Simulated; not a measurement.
# PrCo2As2, PBE +U: a self-consistent calculation at fixed positions

Program: an electronic-structure code (development build), plane waves with its own PAW datasets. The cell is a known structure type with other elements put in, then strained and with its atoms displaced. It was generated, and needn't be a real material.

## Input

Lengths are in Å, energies in eV and positions fractional. Keys for the starting density, mixing and convergence are left out.

```yaml
crystal:
  lattice:
    - [-0.013102, 3.941202, 0.033413]
    - [4.053782, -0.013102, -0.061004]
    - [2.109711, 1.9151, -5.908501]
  atoms:
    - { symbol: Pr, position: [0.970848, 0.000387, 0.015547], spin: 2.0 }
    - { symbol: Co, position: [0.779555, 0.200017, 0.520731], spin: 3.0 }
    - { symbol: Co, position: [0.242156, 0.745946, 0.507204], spin: 3.0 }
    - { symbol: As, position: [0.375422, 0.35334, 0.294725], spin: 0.0 }
    - { symbol: As, position: [0.598417, 0.655441, 0.735363], spin: 0.0 }
kpoints:
  mp_grid: { grid: [5, 5, 3], shift: [0.0, 0.5, 0.5] }
magnetization:
  spin_polarized: true
scf:
  occupations: { method: fermi_dirac }
hamiltonian:
  pseudopotentials: { kind: paw }
  xc: pbe
  hubbard:
    projectors: all-electron-ortho-atomic
    sites:
      - { species: Co, l: d, u_eff: 1.02 }
      - { species: Pr, l: f, u_eff: 4.99 }
basis:
  ecutwfc: 420
```

## Result

- Free energy: -26899.8812 eV per cell, -5379.9762 eV per atom (its zero depends on the PAW datasets)
- Energy extrapolated to zero smearing: -26899.8156 eV per cell
- Valence electrons: 77
- k-points at the start of the run: 38
- Spin: collinear
- Total spin moment of the cell: about 3.9 μB

Electrons near each atom are the smooth valence density's integral over a sphere (radii in Å: Pr 1.40, Co 1.39, As 1.40). The spheres may overlap, only waves up to 11 Å⁻¹ are summed, and the values aren't ionic charges. The spin moments are the program's own, from other spheres that don't overlap.

| Atom | Electrons | Spin moment, μB |
|---|---|---|
| Pr 1 | 10.31 | 2.09 |
| Co 2 | 16.92 | 0.79 |
| Co 3 | 16.84 | 0.84 |
| As 4 | 14.28 | -0.01 |
| As 5 | 14.39 | -0.01 |

Long-wave Fourier components of the smooth valence density, as the integral over the cell of the density times exp(-iG·r), in electrons:

| h k l | d, Å | Re | Im |
|---|---|---|---|
| 0 0 1 | 5.892 | -26.0 | 2.22 |
| 0 1 1 | 3.868 | -11.3 | 0.96 |
| 0 1 0 | 3.797 | -2.06 | 1.03 |
| 1 0 0 | 3.756 | -7.02 | -0.31 |
| 1 0 1 | 3.719 | -8.40 | 1.46 |
| 0 0 2 | 2.946 | 11.6 | -1.92 |
| 0 1 2 | 2.864 | 22.5 | -4.53 |
| 1 -1 0 | 2.834 | 0.62 | 8.62 |
| 1 1 1 | 2.817 | -0.30 | -0.69 |
| 1 0 -1 | 2.805 | 17.6 | 3.96 |
| 0 1 -1 | 2.779 | 17.7 | 0.45 |
| 1 0 2 | 2.759 | 27.4 | -3.13 |
| 1 -1 -1 | 2.587 | 27.7 | -1.99 |
| 1 1 2 | 2.550 | 22.0 | -1.07 |

This state isn't known to be the ground state. An open f shell has many self-consistent states, and a run often ends in a higher one.
